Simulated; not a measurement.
# Cl6Au2Ag2, PBE: a self-consistent calculation at fixed positions

Program: an electronic-structure code (development build), plane waves with its own PAW datasets. The cell is a known structure type with other elements put in, at an estimated volume. It was generated, and needn't be a real material.

## Input

Lengths are in Å, energies in eV and positions fractional. Keys for the starting density, mixing and convergence are left out.

```yaml
crystal:
  lattice:
    - [0.0, 6.660875, 0.0]
    - [2.912907, -3.330437, 5.055653]
    - [4.922334, 3.330437, -5.055653]
  atoms:
    - { symbol: Cl, position: [0.2923, 0.2137, 0.6291] }
    - { symbol: Cl, position: [0.7077, 0.7863, 0.3709] }
    - { symbol: Au, position: [0.0, 0.0, 0.0] }
    - { symbol: Ag, position: [0.7662, 0.278, 0.7456] }
    - { symbol: Ag, position: [0.2338, 0.722, 0.2544] }
    - { symbol: Au, position: [0.5, 0.5, 0.5] }
    - { symbol: Cl, position: [0.2797, 0.2502, 0.1638] }
    - { symbol: Cl, position: [0.1933, 0.7498, 0.8362] }
    - { symbol: Cl, position: [0.7203, 0.7498, 0.8362] }
    - { symbol: Cl, position: [0.8067, 0.2502, 0.1638] }
kpoints:
  mp_grid: { grid: [3, 3, 3], shift: [0.0, 0.5, 0.0] }
magnetization:
  spin_polarized: false
scf:
  occupations: { method: methfessel_paxton, width: 0.0122 }
  lower_state_search: "off"
hamiltonian:
  pseudopotentials: { kind: paw }
  xc: pbe
basis:
  ecutwfc: 420
```

## Result

- Free energy: -47957.7558 eV per cell, -4795.7756 eV per atom (its zero depends on the PAW datasets)
- Energy extrapolated to zero smearing: -47957.7558 eV per cell
- Valence electrons: 118
- k-points at the start of the run: 10
- Spin: not polarised

Electrons near each atom are the smooth valence density's integral over a sphere (radii in Å: Cl 1.28, Au 1.40, Ag 1.40). The spheres may overlap, only waves up to 11 Å⁻¹ are summed, and the values aren't ionic charges.

| Atom | Electrons |
|---|---|
| Cl 1 | 6.41 |
| Cl 2 | 6.41 |
| Au 3 | 18.22 |
| Ag 4 | 17.64 |
| Ag 5 | 17.64 |
| Au 6 | 18.25 |
| Cl 7 | 6.26 |
| Cl 8 | 6.26 |
| Cl 9 | 6.26 |
| Cl 10 | 6.26 |

Long-wave Fourier components of the smooth valence density, as its integral over the cell times exp(-iG·r), in electrons:

| h k l | d, Å | Re | Im |
|---|---|---|---|
| 0 0 1 | 6.789 | 3.12 | 0.00 |
| 0 1 0 | 5.614 | -3.33 | 0.00 |
| 1 -1 1 | 5.562 | 2.09 | 0.00 |
| 1 0 0 | 5.562 | 2.09 | 0.00 |
| 0 1 -1 | 5.056 | 9.11 | 0.00 |
| 1 0 1 | 5.033 | 9.46 | 0.00 |
| 1 -1 0 | 5.033 | 9.46 | 0.00 |
| 0 1 1 | 3.842 | 45.8 | 0.00 |
| 1 -1 2 | 3.819 | 52.8 | 0.00 |
| 1 0 -1 | 3.819 | 52.8 | 0.00 |
| 0 0 2 | 3.394 | -9.60 | 0.00 |
| 1 1 0 | 3.359 | 43.0 | 0.00 |
| 1 -2 1 | 3.359 | 43.0 | 0.00 |
| 0 1 -2 | 3.335 | 27.7 | 0.00 |

This state isn't known to be the ground state.
